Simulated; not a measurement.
# ZnI2, a composed functional: a self-consistent calculation at fixed positions

Program: an electronic-structure code (development build), plane waves with its own PAW datasets. The cell is a known structure type with other elements put in, then strained and with its atoms displaced. It was generated, and needn't be a real material.

## Input

Lengths are in Å, energies in eV and positions fractional. Keys for the starting density, mixing and convergence are left out.

```yaml
crystal:
  lattice:
    - [4.380532, 0.107333, 0.123145]
    - [-2.097313, 3.773769, -0.043209]
    - [0.134163, -2.517849, 6.887585]
  atoms:
    - { symbol: Zn, position: [0.040741, 0.033989, 0.033755] }
    - { symbol: I, position: [0.20121, 0.465368, 0.711375] }
    - { symbol: I, position: [0.767206, 0.540023, 0.260989] }
kpoints:
  mp_grid: { grid: [5, 5, 3], shift: [0.5, 0.0, 0.5] }
magnetization:
  spin_polarized: false
scf:
  occupations: { method: fermi_dirac }
  lower_state_search: "off"
hamiltonian:
  pseudopotentials: { kind: paw }
  xc: { exchange: r2scan, correlation: pbesol }
basis:
  ecutwfc: 500
```

## Result

- Free energy: -18407.0749 eV per cell, -6135.6916 eV per atom (its zero depends on the PAW datasets)
- Energy extrapolated to zero smearing: -18407.0747 eV per cell
- Valence electrons: 46
- k-points at the start of the run: 38
- Spin: not polarised

Electrons near each atom are the smooth valence density's integral over a sphere (radii in Å: Zn 1.40, I 1.40). The spheres may overlap, only waves up to 11 Å⁻¹ are summed, and the values aren't ionic charges.

| Atom | Electrons |
|---|---|
| Zn 1 | 10.62 |
| I 2 | 15.03 |
| I 3 | 15.03 |

Long-wave Fourier components of the smooth valence density, as the integral over the cell of the density times exp(-iG·r), in electrons:

| h k l | d, Å | Re | Im |
|---|---|---|---|
| 0 0 1 | 6.891 | 5.94 | -2.55 |
| 1 0 0 | 3.848 | 14.0 | -1.88 |
| 0 1 -1 | 3.755 | 7.32 | 0.21 |
| 1 -1 0 | 3.632 | 9.67 | -0.29 |
| 0 1 0 | 3.595 | -13.8 | -1.56 |
| 1 0 -1 | 3.567 | -14.0 | -0.68 |
| 1 -1 1 | 3.549 | -13.6 | -6.92 |
| 0 0 2 | 3.446 | -13.1 | -7.44 |
| 1 0 1 | 3.184 | 27.1 | -0.27 |
| 0 1 -2 | 3.063 | 28.3 | -2.09 |
| 1 -1 -1 | 2.957 | 27.7 | 1.97 |
| 1 -1 2 | 2.828 | 12.3 | -2.14 |
| 0 1 1 | 2.818 | 14.5 | -2.84 |
| 1 0 -2 | 2.755 | 9.67 | 1.19 |

This state isn't known to be the ground state.
